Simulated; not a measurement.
# Re2LaZn2, PBE: a self-consistent calculation at fixed positions

Program: an electronic-structure code (development build), plane waves with its own PAW datasets. The cell is a known structure type with other elements put in, at an estimated volume. It was generated, and needn't be a real material.

## Input

Lengths are in Å, energies in eV and positions fractional. Keys for the starting density, mixing and convergence are left out.

```yaml
crystal:
  lattice:
    - [0.0, 4.290549, 0.0]
    - [4.290549, 0.0, 0.0]
    - [2.145275, 2.145275, -5.505638]
  atoms:
    - { symbol: Re, position: [0.75, 0.25, 0.5] }
    - { symbol: Re, position: [0.25, 0.75, 0.5] }
    - { symbol: La, position: [0.0, 0.0, 0.0] }
    - { symbol: Zn, position: [0.378, 0.378, 0.244] }
    - { symbol: Zn, position: [0.622, 0.622, 0.756] }
kpoints:
  mp_grid: { grid: [5, 5, 3], shift: [0.0, 0.0, 0.0] }
magnetization:
  spin_polarized: false
scf:
  occupations: { method: fermi_dirac }
  lower_state_search: "off"
hamiltonian:
  pseudopotentials: { kind: paw }
  xc: pbe
basis:
  ecutwfc: 420
```

## Result

- Free energy: -34622.3498 eV per cell, -6924.4700 eV per atom (its zero depends on the PAW datasets)
- Energy extrapolated to zero smearing: -34622.2472 eV per cell
- Valence electrons: 65
- k-points at the start of the run: 24
- Spin: not polarised

Electrons near each atom are the smooth valence density's integral over a sphere (radii in Å: Re 1.40, La 1.40, Zn 1.40). The spheres may overlap, only waves up to 11 Å⁻¹ are summed, and the values aren't ionic charges.

| Atom | Electrons |
|---|---|
| Re 1 | 13.47 |
| Re 2 | 13.47 |
| La 3 | 8.14 |
| Zn 4 | 11.68 |
| Zn 5 | 11.68 |

Long-wave Fourier components of the smooth valence density, as its integral over the cell times exp(-iG·r), in electrons:

| h k l | d, Å | Re | Im |
|---|---|---|---|
| 0 0 1 | 5.506 | -16.2 | 0.00 |
| 0 1 0 | 3.998 | -7.98 | 0.00 |
| 0 1 1 | 3.998 | -7.98 | 0.00 |
| 1 0 0 | 3.998 | -7.98 | 0.00 |
| 1 0 1 | 3.998 | -7.98 | 0.00 |
| 1 1 1 | 3.034 | 4.44 | 0.00 |
| 1 -1 0 | 3.034 | 4.44 | 0.00 |
| 0 1 2 | 2.789 | 14.2 | 0.00 |
| 0 1 -1 | 2.789 | 14.2 | 0.00 |
| 1 0 2 | 2.789 | 14.2 | 0.00 |
| 1 0 -1 | 2.789 | 14.2 | 0.00 |
| 0 0 2 | 2.753 | 1.99 | 0.00 |
| 1 1 0 | 2.657 | 17.9 | 0.00 |
| 1 1 2 | 2.657 | 17.9 | 0.00 |

This state isn't known to be the ground state.
